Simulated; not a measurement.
# Th2S2O2, r2SCAN: a self-consistent calculation at fixed positions

Program: an electronic-structure code (development build), plane waves with its own PAW datasets. The cell is strained, with displaced atoms. It was generated, and needn't be a real material.

## Input

Lengths are in Å, energies in eV and positions fractional. Keys for the starting density, mixing and convergence are left out.

```yaml
crystal:
  lattice:
    - [3.982186, -0.019753, 0.079772]
    - [-0.019753, 4.149497, -0.023015]
    - [0.135979, -0.039231, 6.832131]
  atoms:
    - { symbol: Th, position: [0.222186, 0.292249, 0.216493] }
    - { symbol: Th, position: [0.769027, 0.73536, 0.796362] }
    - { symbol: S, position: [0.300684, 0.260059, 0.631236] }
    - { symbol: S, position: [0.743043, 0.736188, 0.363555] }
    - { symbol: O, position: [0.756348, 0.258063, 0.004719] }
    - { symbol: O, position: [0.286352, 0.744527, 0.984468] }
kpoints:
  mp_grid: { grid: [5, 4, 3], shift: [0.0, 0.0, 0.0] }
magnetization:
  spin_polarized: false
scf:
  occupations: { method: fermi_dirac }
  lower_state_search: "off"
hamiltonian:
  pseudopotentials: { kind: paw }
  xc: r2scan
basis:
  ecutwfc: 500
```

## Result

- Free energy: -29452.1969 eV per cell, -4908.6995 eV per atom (its zero depends on the PAW datasets)
- Energy extrapolated to zero smearing: -29452.1968 eV per cell
- Valence electrons: 48
- k-points at the start of the run: 31
- Spin: not polarised

Electrons near each atom are the smooth valence density's integral over a sphere (radii in Å: Th 1.40, S 1.32, O 0.95). The spheres may overlap, only waves up to 11 Å⁻¹ are summed, and the values aren't ionic charges.

| Atom | Electrons |
|---|---|
| Th 1 | 8.42 |
| Th 2 | 8.45 |
| S 3 | 5.44 |
| S 4 | 5.46 |
| O 5 | 5.72 |
| O 6 | 5.74 |

Long-wave Fourier components of the smooth valence density, as its integral over the cell times exp(-iG·r), in electrons:

| h k l | d, Å | Re | Im |
|---|---|---|---|
| 0 0 1 | 6.828 | 9.12 | 0.12 |
| 0 1 0 | 4.149 | -3.33 | 0.18 |
| 1 0 0 | 3.980 | -0.60 | 0.37 |
| 0 1 -1 | 3.563 | 4.69 | -0.42 |
| 0 1 1 | 3.529 | -5.58 | 1.43 |
| 1 0 1 | 3.499 | -3.73 | -0.55 |
| 0 0 2 | 3.414 | 0.62 | 1.32 |
| 1 0 -1 | 3.380 | 3.88 | 1.54 |
| 1 -1 0 | 2.886 | 2.88 | 1.11 |
| 1 1 0 | 2.859 | -2.95 | -0.24 |
| 1 -1 1 | 2.693 | -7.70 | 1.40 |
| 1 1 1 | 2.657 | 9.00 | -0.99 |
| 0 1 -2 | 2.651 | 8.60 | -0.17 |
| 1 0 2 | 2.644 | -7.15 | 0.56 |

This state isn't known to be the ground state.
